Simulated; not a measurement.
# CrCo, PBEsol: a self-consistent calculation at fixed positions

Program: an electronic-structure code (development build), plane waves with its own PAW datasets. The cell is a known structure type with other elements put in, at an estimated volume. It was generated, and needn't be a real material.

## Input

Lengths are in Å, energies in eV and positions fractional. Keys for the starting density, mixing and convergence are left out.

```yaml
crystal:
  lattice:
    - [3.7009485, 1.85047425, 1.85047425]
    - [1.85047425, 3.7009485, 1.85047425]
    - [1.85047425, 1.85047425, 3.7009485]
  atoms:
    - { symbol: Cr, position: [0.0, 0.0, 0.0], spin: 2.52, spin_axis: [0.50598, -0.83864, -0.20164] }
    - { symbol: Co, position: [0.5, 0.5, 0.5], spin: 2.52, spin_axis: [-0.2741, -0.86341, 0.42354] }
kpoints:
  mp_grid: { grid: [8, 8, 8], shift: [0.5, 0.5, 0.5] }
magnetization:
  noncollinear: true
  spin_orbit: false
scf:
  occupations: { method: fermi_dirac, width: 0.0344 }
hamiltonian:
  pseudopotentials: { kind: paw }
  xc: pbesol
basis:
  ecutwfc: 420
```

## Result

The moments were held by a constraint that the input above leaves out: spin_locking {"lock_directions": true}.

- Free energy: -8441.4178 eV per cell, -4220.7089 eV per atom (its zero depends on the PAW datasets)
- Energy extrapolated to zero smearing: -8441.4114 eV per cell
- Valence electrons: 31
- k-points at the start of the run: 60
- Spin: spinor wavefunctions
- Total spin moment of the cell: about (-0.2, -0.7, 0.3) μB

Electrons near each atom are the smooth valence density's integral over a sphere (radii in Å: Cr 1.40, Co 1.39). The spheres may overlap, only waves up to 11 Å⁻¹ are summed, and the values aren't ionic charges. The spin moments are the program's own, under a smooth weight round each atom that overlaps its neighbours', so an atom can show some of a neighbour's spin and they needn't add up to the total.

| Atom | Electrons | Spin moment (x, y, z), μB |
|---|---|---|
| Cr 1 | 13.59 | 0.00, 0.00, 0.00 |
| Co 2 | 16.71 | -0.21, -0.65, 0.32 |

Long-wave Fourier components of the smooth valence density, as its integral over the cell times exp(-iG·r), in electrons:

| h k l | d, Å | Re | Im |
|---|---|---|---|
| 1 1 1 | 4.274 | -3.20 | 0.00 |
| 0 0 1 | 2.232 | -3.11 | 0.00 |
| 0 1 0 | 2.232 | -3.11 | 0.00 |
| 1 0 0 | 2.232 | -3.11 | 0.00 |
| 1 0 1 | 2.137 | 17.0 | 0.00 |
| 0 1 1 | 2.137 | 17.0 | 0.00 |
| 1 1 0 | 2.137 | 17.0 | 0.00 |
| 2 2 2 | 2.137 | 17.1 | 0.00 |
| 1 1 2 | 1.851 | 14.8 | 0.00 |
| 2 1 1 | 1.851 | 14.8 | 0.00 |
| 1 2 1 | 1.851 | 14.8 | 0.00 |
| 2 2 1 | 1.698 | -2.75 | 0.00 |
| 2 1 2 | 1.698 | -2.75 | 0.00 |
| 1 2 2 | 1.698 | -2.75 | 0.00 |
